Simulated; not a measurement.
# Se8Hg2Sn2Ag4, PBE: a self-consistent calculation at fixed positions

Program: an electronic-structure code (development build), plane waves with its own PAW datasets. The cell is a slab in vacuum. It was generated, and needn't be a real material.

## Input

Lengths are in Å, energies in eV and positions fractional. Keys for the starting density, mixing and convergence are left out.

```yaml
crystal:
  lattice:
    - [7.114052, 0.0, 0.0]
    - [0.073176, 8.546686, 0.0]
    - [0.0, 0.0, 19.91002552]
  atoms:
    - { symbol: Se, position: [0.170759, 0.003193, 0.36600212] }
    - { symbol: Se, position: [0.68227, 0.463954, 0.63368501] }
    - { symbol: Hg, position: [0.496193, 0.98585, 0.36668406] }
    - { symbol: Hg, position: [0.996133, 0.479095, 0.63399788] }
    - { symbol: Se, position: [0.131322, 0.229573, 0.5577297] }
    - { symbol: Se, position: [0.610403, 0.219171, 0.4349469] }
    - { symbol: Se, position: [0.15829, 0.722235, 0.55771752] }
    - { symbol: Se, position: [0.623343, 0.782815, 0.4235084] }
    - { symbol: Sn, position: [0.036237, 0.993892, 0.62236455] }
    - { symbol: Sn, position: [0.511931, 0.499378, 0.37346042] }
    - { symbol: Ag, position: [0.522001, 0.217179, 0.5540811] }
    - { symbol: Ag, position: [0.986301, 0.265056, 0.43939921] }
    - { symbol: Ag, position: [0.530695, 0.713395, 0.55288958] }
    - { symbol: Ag, position: [0.024986, 0.745677, 0.43726907] }
    - { symbol: Se, position: [0.656198, 0.982994, 0.61203421] }
    - { symbol: Se, position: [0.167317, 0.532783, 0.38028361] }
kpoints:
  mp_grid: { grid: [3, 2, 1], shift: [0.5, 0.5, 0.0] }
magnetization:
  spin_polarized: false
scf:
  occupations: { method: fermi_dirac }
hamiltonian:
  pseudopotentials: { kind: paw }
  xc: pbe
basis:
  ecutwfc: 420
efield:
  axis: 3
  dipole_correction: true
  amplitude: 0.278
```

## Result

- Free energy: -113787.1609 eV per cell, -7111.6976 eV per atom (its zero depends on the PAW datasets)
- Energy extrapolated to zero smearing: -113786.9618 eV per cell
- Valence electrons: 272
- k-points at the start of the run: 3
- Spin: not polarised

Electrons near each atom are the smooth valence density's integral over a sphere (radii in Å: Se 1.40, Hg 1.40, Sn 1.40, Ag 1.40). The spheres may overlap, only waves up to 11 Å⁻¹ are summed, and the values aren't ionic charges.

| Atom | Electrons |
|---|---|
| Se 1 | 15.01 |
| Se 2 | 15.09 |
| Hg 3 | 18.92 |
| Hg 4 | 18.67 |
| Se 5 | 15.04 |
| Se 6 | 15.04 |
| Se 7 | 14.92 |
| Se 8 | 15.19 |
| Sn 9 | 12.13 |
| Sn 10 | 12.14 |
| Ag 11 | 18.04 |
| Ag 12 | 17.91 |
| Ag 13 | 17.91 |
| Ag 14 | 18.04 |
| Se 15 | 14.90 |
| Se 16 | 15.07 |

Long-wave Fourier components of the smooth valence density, as its integral over the cell times exp(-iG·r), in electrons:

| h k l | d, Å | Re | Im |
|---|---|---|---|
| 0 0 1 | 19.910 | -219 | -5.13 |
| 0 0 2 | 9.955 | 92.9 | 6.49 |
| 0 1 0 | 8.547 | 3.48 | 0.52 |
| 0 1 1 | 7.854 | 3.77 | -14.2 |
| 0 1 -1 | 7.854 | -10.9 | 13.9 |
| 1 0 0 | 7.114 | -3.82 | -0.85 |
| 1 0 1 | 6.699 | -16.6 | 15.3 |
| 1 0 -1 | 6.699 | 23.8 | -14.1 |
| 0 0 3 | 6.637 | 34.1 | -2.97 |
| 0 1 2 | 6.485 | -6.37 | 13.9 |
| 0 1 -2 | 6.485 | 13.1 | -15.8 |
| 1 0 2 | 5.788 | 18.7 | -14.0 |
| 1 0 -2 | 5.788 | -24.4 | 13.4 |
| 1 1 0 | 5.491 | -11.6 | -4.03 |

This state isn't known to be the ground state.
